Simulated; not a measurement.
# BaP2O8Y, PBE: a self-consistent calculation at fixed positions

Program: an electronic-structure code (development build), plane waves with its own PAW datasets. The cell is a known structure type with other elements put in, then strained and with its atoms displaced. It was generated, and needn't be a real material.

## Input

Lengths are in Å, energies in eV and positions fractional. Keys for the starting density, mixing and convergence are left out.

```yaml
crystal:
  lattice:
    - [5.486991, 0.010001, 0.045413]
    - [-2.734835, 4.710418, -0.087719]
    - [0.068074, -0.112529, 8.012684]
  atoms:
    - { symbol: Ba, position: [0.000548, 0.003103, 0.000328] }
    - { symbol: P, position: [0.342524, 0.670375, 0.733919] }
    - { symbol: P, position: [0.674871, 0.333188, 0.259176] }
    - { symbol: O, position: [0.333509, 0.671705, 0.937485] }
    - { symbol: O, position: [0.668417, 0.341727, 0.068119] }
    - { symbol: "Y", position: [0.002963, 0.00642, 0.493573] }
    - { symbol: O, position: [0.171566, 0.355898, 0.664763] }
    - { symbol: O, position: [0.660729, 0.824188, 0.658948] }
    - { symbol: O, position: [0.189102, 0.843985, 0.663055] }
    - { symbol: O, position: [0.366184, 0.159428, 0.336601] }
    - { symbol: O, position: [0.81184, 0.645719, 0.32955] }
    - { symbol: O, position: [0.836676, 0.187995, 0.336409] }
kpoints:
  mp_grid: { grid: [4, 4, 3], shift: [0.0, 0.5, 0.0] }
magnetization:
  spin_polarized: false
scf:
  occupations: { method: fermi_dirac }
  lower_state_search: "off"
hamiltonian:
  pseudopotentials: { kind: paw }
  xc: pbe
basis:
  ecutwfc: 420
```

## Result

- Free energy: -15860.2218 eV per cell, -1321.6852 eV per atom (its zero depends on the PAW datasets)
- Energy extrapolated to zero smearing: -15860.1039 eV per cell
- Valence electrons: 79
- k-points at the start of the run: 24
- Spin: not polarised

Electrons near each atom are the smooth valence density's integral over a sphere (radii in Å: Ba 1.40, P 1.39, O 0.95, Y 1.40). The spheres may overlap, only waves up to 11 Å⁻¹ are summed, and the values aren't ionic charges.

| Atom | Electrons |
|---|---|
| Ba 1 | 7.24 |
| P 2 | 8.14 |
| P 3 | 9.07 |
| O 4 | 5.69 |
| O 5 | 5.81 |
| Y 6 | 9.37 |
| O 7 | 5.86 |
| O 8 | 5.81 |
| O 9 | 5.74 |
| O 10 | 5.83 |
| O 11 | 5.87 |
| O 12 | 5.84 |

Long-wave Fourier components of the smooth valence density, as its integral over the cell times exp(-iG·r), in electrons:

| h k l | d, Å | Re | Im |
|---|---|---|---|
| 0 0 1 | 8.009 | -9.32 | -0.81 |
| 1 0 0 | 4.750 | 8.29 | 0.46 |
| 1 -1 0 | 4.734 | 8.18 | -0.26 |
| 0 1 0 | 4.714 | 9.02 | -0.38 |
| 1 -1 1 | 4.127 | -24.5 | 0.26 |
| 0 1 -1 | 4.113 | 7.80 | 0.09 |
| 1 0 1 | 4.087 | 9.42 | -0.05 |
| 1 0 -1 | 4.085 | -24.6 | 0.09 |
| 1 -1 -1 | 4.025 | 8.93 | -0.85 |
| 0 1 1 | 4.014 | -24.5 | 0.82 |
| 0 0 2 | 4.005 | -0.39 | -0.24 |
| 1 -1 2 | 3.101 | 8.70 | 0.31 |
| 0 1 -2 | 3.095 | 3.59 | -0.45 |
| 1 0 2 | 3.063 | 3.59 | -0.40 |

This state isn't known to be the ground state.
